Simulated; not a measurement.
# TbCo2B2, a composed functional: a self-consistent calculation at fixed positions

Program: an electronic-structure code (development build), plane waves with its own PAW datasets. The cell is a known structure type with other elements put in, at an estimated volume. It was generated, and needn't be a real material.

## Input

Lengths are in Å, energies in eV and positions fractional. Keys for the starting density, mixing and convergence are left out.

```yaml
crystal:
  lattice:
    - [0.0, 3.514039, 0.0]
    - [3.514039, 0.0, 0.0]
    - [1.75702, 1.75702, -4.963801]
  atoms:
    - { symbol: Tb, position: [0.0, 0.0, 0.0] }
    - { symbol: Co, position: [0.75, 0.25, 0.5] }
    - { symbol: Co, position: [0.25, 0.75, 0.5] }
    - { symbol: B, position: [0.375, 0.375, 0.25] }
    - { symbol: B, position: [0.625, 0.625, 0.75] }
kpoints:
  mp_grid: { grid: [5, 5, 4], shift: [0.5, 0.5, 0.5] }
magnetization:
  spin_polarized: false
scf:
  occupations: { method: fermi_dirac }
  lower_state_search: "off"
hamiltonian:
  pseudopotentials: { kind: paw }
  xc: { exchange: pbe, correlation: pbe }
basis:
  ecutwfc: 420
```

## Result

- Free energy: -20504.7120 eV per cell, -4100.9424 eV per atom (its zero depends on the PAW datasets)
- Energy extrapolated to zero smearing: -20504.2829 eV per cell
- Valence electrons: 59
- k-points at the start of the run: 30
- Spin: not polarised

Electrons near each atom are the smooth valence density's integral over a sphere (radii in Å: Tb 1.40, Co 1.39, B 1.15). The spheres may overlap, only waves up to 11 Å⁻¹ are summed, and the values aren't ionic charges.

| Atom | Electrons |
|---|---|
| Tb 1 | 16.89 |
| Co 2 | 17.10 |
| Co 3 | 17.10 |
| B 4 | 2.74 |
| B 5 | 2.74 |

Long-wave Fourier components of the smooth valence density, as its integral over the cell times exp(-iG·r), in electrons:

| h k l | d, Å | Re | Im |
|---|---|---|---|
| 0 0 1 | 4.964 | -14.8 | 0.00 |
| 0 1 0 | 3.313 | 10.3 | 0.00 |
| 0 1 1 | 3.313 | 10.3 | 0.00 |
| 1 0 0 | 3.313 | 10.3 | 0.00 |
| 1 0 1 | 3.313 | 10.3 | 0.00 |
| 1 1 1 | 2.485 | -10.8 | 0.00 |
| 1 -1 0 | 2.485 | -10.8 | 0.00 |
| 0 0 2 | 2.482 | 30.3 | 0.00 |
| 0 1 2 | 2.409 | 10.8 | 0.00 |
| 0 1 -1 | 2.409 | 10.8 | 0.00 |
| 1 0 2 | 2.409 | 10.8 | 0.00 |
| 1 0 -1 | 2.409 | 10.8 | 0.00 |
| 1 1 0 | 2.222 | 29.5 | 0.00 |
| 1 1 2 | 2.222 | 29.5 | 0.00 |

This state isn't known to be the ground state.
